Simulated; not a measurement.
# Al4Sn8, r2SCAN with spin-orbit coupling: a self-consistent calculation at fixed positions

Program: an electronic-structure code (development build), plane waves with its own PAW datasets. The cell is a known structure type with other elements put in, at an estimated volume. It was generated, and needn't be a real material.

## Input

Lengths are in Å, energies in eV and positions fractional. Keys for the starting density, mixing and convergence are left out.

```yaml
crystal:
  lattice:
    - [0.0, 5.501609, 0.0]
    - [0.0, -2.750805, 9.341665]
    - [4.793723, 2.750805, 0.0]
  atoms:
    - { symbol: Al, position: [0.87296, 0.74592, 0.0] }
    - { symbol: Al, position: [0.12704, 0.25408, 0.0] }
    - { symbol: Al, position: [0.37704, 0.75408, 0.5] }
    - { symbol: Al, position: [0.12296, 0.24592, 0.5] }
    - { symbol: Sn, position: [0.58141, 0.16282, 0.0] }
    - { symbol: Sn, position: [0.41859, 0.83718, 0.0] }
    - { symbol: Sn, position: [0.66859, 0.33718, 0.5] }
    - { symbol: Sn, position: [0.83141, 0.66282, 0.5] }
    - { symbol: Sn, position: [0.83537, 0.0, 0.32926] }
    - { symbol: Sn, position: [0.16463, 0.0, 0.67074] }
    - { symbol: Sn, position: [0.41463, 0.5, 0.17074] }
    - { symbol: Sn, position: [0.08537, 0.5, 0.82926] }
kpoints:
  mp_grid: { grid: [4, 2, 4], shift: [0.0, 0.0, 0.0] }
magnetization:
  noncollinear: true
  spin_orbit: true
scf:
  occupations: { method: fermi_dirac }
hamiltonian:
  pseudopotentials: { kind: paw_fr }
  xc: r2scan
basis:
  ecutwfc: 500
```

## Result

- Free energy: -50384.2078 eV per cell, -4198.6840 eV per atom (its zero depends on the PAW datasets)
- Energy extrapolated to zero smearing: -50384.1292 eV per cell
- Valence electrons: 124
- k-points at the start of the run: 14
- Spin: spinor wavefunctions, with every site's spin moment under 0.01 μB

Electrons near each atom are the smooth valence density's integral over a sphere (radii in Å: Al 1.40, Sn 1.40). The spheres may overlap, only waves up to 11 Å⁻¹ are summed, and the values aren't ionic charges.

| Atom | Electrons |
|---|---|
| Al 1 | 2.24 |
| Al 2 | 2.24 |
| Al 3 | 2.24 |
| Al 4 | 2.24 |
| Sn 5 | 12.30 |
| Sn 6 | 12.30 |
| Sn 7 | 12.30 |
| Sn 8 | 12.30 |
| Sn 9 | 12.32 |
| Sn 10 | 12.33 |
| Sn 11 | 12.32 |
| Sn 12 | 12.33 |

Long-wave Fourier components of the smooth valence density, as its integral over the cell times exp(-iG·r), in electrons:

| h k l | d, Å | Re | Im |
|---|---|---|---|
| 0 2 0 | 4.671 | 17.4 | 0.00 |
| 1 0 1 | 4.623 | -5.67 | -5.67 |
| 1 -1 0 | 4.623 | -5.69 | -5.69 |
| 1 -1 1 | 4.623 | -5.69 | 5.69 |
| 1 0 0 | 4.623 | -5.67 | 5.67 |
| 0 1 1 | 4.265 | 1.65 | 0.00 |
| 0 1 -1 | 4.265 | 1.65 | 0.00 |
| 1 -2 0 | 3.788 | 7.63 | -7.63 |
| 1 -2 1 | 3.788 | 7.63 | 7.63 |
| 1 1 0 | 3.788 | 7.64 | 7.64 |
| 1 1 1 | 3.788 | 7.64 | -7.64 |
| 1 -3 0 | 2.942 | 21.0 | 21.0 |
| 1 2 0 | 2.942 | 21.0 | -21.0 |
| 1 2 1 | 2.942 | 21.0 | 21.0 |

This state isn't known to be the ground state.
